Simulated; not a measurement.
# YGe2Rh2, a composed functional: a self-consistent calculation at fixed positions

Program: an electronic-structure code (development build), plane waves with its own PAW datasets. The cell is strained, with displaced atoms. It was generated, and needn't be a real material.

## Input

Lengths are in Å, energies in eV and positions fractional. Keys for the starting density, mixing and convergence are left out.

```yaml
crystal:
  lattice:
    - [0.013557, 4.159231, 0.000671]
    - [4.170222, 0.013557, 0.00114]
    - [2.090472, 2.08556, -5.181788]
  atoms:
    - { symbol: "Y", position: [0.997958, 0.98459, 0.011654] }
    - { symbol: Ge, position: [0.370515, 0.388789, 0.243943] }
    - { symbol: Ge, position: [0.618408, 0.63074, 0.766197] }
    - { symbol: Rh, position: [0.745367, 0.249092, 0.497435] }
    - { symbol: Rh, position: [0.250125, 0.728182, 0.507348] }
kpoints:
  mp_grid: { grid: [5, 5, 4], shift: [0.0, 0.0, 0.0] }
magnetization:
  spin_polarized: false
scf:
  occupations: { method: fermi_dirac }
  lower_state_search: "off"
hamiltonian:
  pseudopotentials: { kind: paw }
  xc:
    exchange: { pbe: { weight: 1.0, kappa: 0.611, mu: 0.2174 } }
    correlation: pbesol
basis:
  ecutwfc: 420
```

## Result

- Free energy: -25259.1732 eV per cell, -5051.8346 eV per atom (its zero depends on the PAW datasets)
- Energy extrapolated to zero smearing: -25259.1262 eV per cell
- Valence electrons: 73
- k-points at the start of the run: 51
- Spin: not polarised

Electrons near each atom are the smooth valence density's integral over a sphere (radii in Å: Y 1.40, Ge 1.40, Rh 1.40). The spheres may overlap, only waves up to 11 Å⁻¹ are summed, and the values aren't ionic charges.

| Atom | Electrons |
|---|---|
| Y 1 | 8.82 |
| Ge 2 | 13.43 |
| Ge 3 | 13.37 |
| Rh 4 | 16.45 |
| Rh 5 | 16.43 |

Long-wave Fourier components of the smooth valence density, as its integral over the cell times exp(-iG·r), in electrons:

| h k l | d, Å | Re | Im |
|---|---|---|---|
| 0 0 1 | 5.183 | -19.0 | -0.22 |
| 0 1 0 | 3.869 | -10.9 | 1.51 |
| 0 1 1 | 3.868 | -8.54 | 1.72 |
| 1 0 0 | 3.860 | -9.28 | -0.47 |
| 1 0 1 | 3.860 | -8.59 | -0.46 |
| 1 1 1 | 2.954 | 3.08 | -2.45 |
| 1 -1 0 | 2.935 | 3.07 | 2.63 |
| 0 1 -1 | 2.661 | 17.7 | 0.59 |
| 0 1 2 | 2.660 | 15.5 | -1.61 |
| 1 0 -1 | 2.658 | 15.8 | 1.16 |
| 1 0 2 | 2.657 | 13.8 | -0.89 |
| 0 0 2 | 2.591 | 5.24 | -0.06 |
| 1 1 0 | 2.567 | 23.1 | 2.03 |
| 1 1 2 | 2.566 | 24.6 | 0.71 |

This state isn't known to be the ground state.
